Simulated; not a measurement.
# O2SNd2, PBE: a self-consistent calculation at fixed positions

Program: an electronic-structure code (development build), plane waves with its own PAW datasets. The cell is a known structure type with other elements put in, then strained and with its atoms displaced. It was generated, and needn't be a real material.

## Input

Lengths are in Å, energies in eV and positions fractional. Keys for the starting density, mixing and convergence are left out.

```yaml
crystal:
  lattice:
    - [1.975047, 3.309228, 0.063467]
    - [-1.949096, 3.294246, 0.024023]
    - [0.069312, 0.088762, 6.813383]
  atoms:
    - { symbol: O, position: [0.332095, 0.336143, 0.624107] }
    - { symbol: O, position: [0.655777, 0.667674, 0.377104] }
    - { symbol: S, position: [0.01658, 0.002763, 0.99791] }
    - { symbol: Nd, position: [0.320516, 0.340596, 0.282718] }
    - { symbol: Nd, position: [0.672481, 0.669679, 0.718333] }
kpoints:
  mp_grid: { grid: [5, 5, 3], shift: [0.5, 0.5, 0.5] }
magnetization:
  spin_polarized: false
scf:
  occupations: { method: fermi_dirac }
  lower_state_search: "off"
hamiltonian:
  pseudopotentials: { kind: paw }
  xc: pbe
basis:
  ecutwfc: 420
```

## Result

- Free energy: -16706.0237 eV per cell, -3341.2047 eV per atom (its zero depends on the PAW datasets)
- Energy extrapolated to zero smearing: -16705.4935 eV per cell
- Valence electrons: 46
- k-points at the start of the run: 38
- Spin: not polarised

Electrons near each atom are the smooth valence density's integral over a sphere (radii in Å: O 0.95, S 1.32, Nd 1.40). The spheres may overlap, only waves up to 11 Å⁻¹ are summed, and the values aren't ionic charges.

| Atom | Electrons |
|---|---|
| O 1 | 5.70 |
| O 2 | 5.70 |
| S 3 | 5.39 |
| Nd 4 | 11.62 |
| Nd 5 | 11.62 |

Long-wave Fourier components of the smooth valence density, as the integral over the cell of the density times exp(-iG·r), in electrons:

| h k l | d, Å | Re | Im |
|---|---|---|---|
| 0 0 1 | 6.811 | -7.66 | 0.12 |
| 0 0 2 | 3.405 | -10.5 | 0.18 |
| 1 0 0 | 3.384 | -8.68 | -0.69 |
| 0 1 0 | 3.362 | -9.38 | 0.25 |
| 1 1 0 | 3.301 | -9.35 | -0.42 |
| 1 0 1 | 3.068 | 1.16 | -0.15 |
| 0 1 -1 | 3.019 | 13.0 | -0.43 |
| 0 1 1 | 3.010 | 1.78 | 0.20 |
| 1 1 1 | 3.001 | 12.4 | -0.52 |
| 1 0 -1 | 2.994 | 13.3 | -0.08 |
| 1 1 -1 | 2.940 | 1.95 | -0.03 |
| 1 0 2 | 2.438 | 2.41 | -0.22 |
| 1 1 2 | 2.402 | 9.71 | -0.05 |
| 0 1 -2 | 2.397 | 9.24 | -0.13 |

This state isn't known to be the ground state. Spin polarisation was switched off, and a magnetic state may lie much lower.
